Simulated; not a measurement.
# Pt3Mo, PBE: a self-consistent calculation at fixed positions

Program: an electronic-structure code (development build), plane waves with its own PAW datasets. The cell is a known structure type with other elements put in, at an estimated volume. It was generated, and needn't be a real material.

## Input

Lengths are in Å, energies in eV and positions fractional. Keys for the starting density, mixing and convergence are left out.

```yaml
crystal:
  lattice:
    - [3.906876, 0.0, 0.0]
    - [0.0, 3.906876, 0.0]
    - [0.0, 0.0, 3.906876]
  atoms:
    - { symbol: Pt, position: [0.0, 0.5, 0.5] }
    - { symbol: Pt, position: [0.5, 0.0, 0.5] }
    - { symbol: Pt, position: [0.5, 0.5, 0.0] }
    - { symbol: Mo, position: [0.0, 0.0, 0.0] }
kpoints:
  mp_grid: { grid: [5, 5, 5], shift: [0.5, 0.5, 0.5] }
magnetization:
  spin_polarized: false
scf:
  occupations: { method: methfessel_paxton, width: 0.0142 }
  lower_state_search: "off"
hamiltonian:
  pseudopotentials: { kind: paw }
  xc: pbe
basis:
  ecutwfc: 420
```

## Result

- Free energy: -42525.3697 eV per cell, -10631.3424 eV per atom (its zero depends on the PAW datasets)
- Energy extrapolated to zero smearing: -42525.3697 eV per cell
- Valence electrons: 68
- k-points at the start of the run: 10
- Spin: not polarised

Electrons near each atom are the smooth valence density's integral over a sphere (radii in Å: Pt 1.40, Mo 1.40). The spheres may overlap, only waves up to 11 Å⁻¹ are summed, and the values aren't ionic charges.

| Atom | Electrons |
|---|---|
| Pt 1 | 17.21 |
| Pt 2 | 17.21 |
| Pt 3 | 17.21 |
| Mo 4 | 12.72 |

Long-wave Fourier components of the smooth valence density, as its integral over the cell times exp(-iG·r), in electrons:

| h k l | d, Å | Re | Im |
|---|---|---|---|
| 0 0 1 | 3.907 | -3.56 | 0.00 |
| 0 1 0 | 3.907 | -3.56 | 0.00 |
| 1 0 0 | 3.907 | -3.56 | 0.00 |
| 0 1 1 | 2.763 | -2.98 | 0.00 |
| 0 1 -1 | 2.763 | -2.98 | 0.00 |
| 1 0 1 | 2.763 | -2.98 | 0.00 |
| 1 0 -1 | 2.763 | -2.98 | 0.00 |
| 1 1 0 | 2.763 | -2.98 | 0.00 |
| 1 -1 0 | 2.763 | -2.98 | 0.00 |
| 1 1 1 | 2.256 | 28.4 | 0.00 |
| 1 1 -1 | 2.256 | 28.4 | 0.00 |
| 1 -1 1 | 2.256 | 28.4 | 0.00 |
| 1 -1 -1 | 2.256 | 28.4 | 0.00 |
| 0 0 2 | 1.953 | 22.4 | 0.00 |

This state isn't known to be the ground state.
